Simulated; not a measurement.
# In8N4H4, r2SCAN: a self-consistent calculation at fixed positions

Program: an electronic-structure code (development build), plane waves with its own PAW datasets. The cell is a known structure type with other elements put in, then strained and with its atoms displaced. It was generated, and needn't be a real material.

## Input

Lengths are in Å, energies in eV and positions fractional. Keys for the starting density, mixing and convergence are left out.

```yaml
crystal:
  lattice:
    - [0.01029, 5.016357, 5.022114]
    - [5.021945, -0.002249, 5.034652]
    - [5.024642, 5.031592, -0.004945]
  atoms:
    - { symbol: In, position: [0.224702, 0.243665, 0.251986] }
    - { symbol: In, position: [0.226811, 0.76939, 0.758169] }
    - { symbol: In, position: [0.250596, 0.254827, 0.788894] }
    - { symbol: In, position: [0.7566, 0.21695, 0.775948] }
    - { symbol: In, position: [0.780828, 0.249267, 0.22899] }
    - { symbol: In, position: [0.793896, 0.719143, 0.763678] }
    - { symbol: In, position: [0.231748, 0.783828, 0.224227] }
    - { symbol: In, position: [0.752881, 0.759093, 0.204474] }
    - { symbol: "N", position: [0.990798, 0.020849, 0.016997] }
    - { symbol: "N", position: [0.470202, 0.019539, 0.001458] }
    - { symbol: "N", position: [0.972512, 0.012396, 0.509046] }
    - { symbol: "N", position: [0.005477, 0.525311, 0.953459] }
    - { symbol: H, position: [0.474649, 0.47975, 0.52875] }
    - { symbol: H, position: [0.03342, 0.491171, 0.48625] }
    - { symbol: H, position: [0.499988, 0.500095, 0.006452] }
    - { symbol: H, position: [0.520986, 0.004847, 0.480204] }
kpoints:
  mp_grid: { grid: [3, 3, 3], shift: [0.5, 0.0, 0.5] }
magnetization:
  spin_polarized: false
scf:
  occupations: { method: fermi_dirac, width: 0.0105 }
  lower_state_search: "off"
hamiltonian:
  pseudopotentials: { kind: paw }
  xc: r2scan
basis:
  ecutwfc: 500
```

## Result

- Free energy: -46488.8662 eV per cell, -2905.5541 eV per atom (its zero depends on the PAW datasets)
- Energy extrapolated to zero smearing: -46488.8645 eV per cell
- Valence electrons: 128
- k-points at the start of the run: 14
- Spin: not polarised

Electrons near each atom are the smooth valence density's integral over a sphere (radii in Å: In 1.40, N 1.02, H 0.66). The spheres may overlap, only waves up to 11 Å⁻¹ are summed, and the values aren't ionic charges.

| Atom | Electrons |
|---|---|
| In 1 | 11.33 |
| In 2 | 11.34 |
| In 3 | 11.46 |
| In 4 | 11.34 |
| In 5 | 11.38 |
| In 6 | 11.51 |
| In 7 | 11.36 |
| In 8 | 11.36 |
| N 9 | 4.73 |
| N 10 | 4.71 |
| N 11 | 4.65 |
| N 12 | 4.84 |
| H 13 | 0.55 |
| H 14 | 0.54 |
| H 15 | 0.53 |
| H 16 | 0.53 |

Long-wave Fourier components of the smooth valence density, as its integral over the cell times exp(-iG·r), in electrons:

| h k l | d, Å | Re | Im |
|---|---|---|---|
| 0 0 1 | 5.811 | 19.0 | 1.13 |
| 0 1 0 | 5.807 | 11.8 | -1.24 |
| 1 1 1 | 5.803 | -16.0 | -1.70 |
| 1 0 0 | 5.787 | 17.4 | -0.45 |
| 1 1 0 | 5.031 | -0.08 | 0.10 |
| 1 0 1 | 5.025 | 0.59 | 1.65 |
| 0 1 1 | 5.018 | -0.44 | -3.14 |
| 0 1 -1 | 3.562 | 1.78 | 3.70 |
| 1 2 1 | 3.555 | -0.15 | 4.83 |
| 1 1 2 | 3.555 | -2.06 | -4.42 |
| 1 0 -1 | 3.550 | 0.86 | 0.07 |
| 2 1 1 | 3.549 | -1.12 | -2.78 |
| 1 -1 0 | 3.546 | 0.25 | -3.17 |
| 1 2 0 | 3.036 | 8.47 | -1.76 |

This state isn't known to be the ground state.
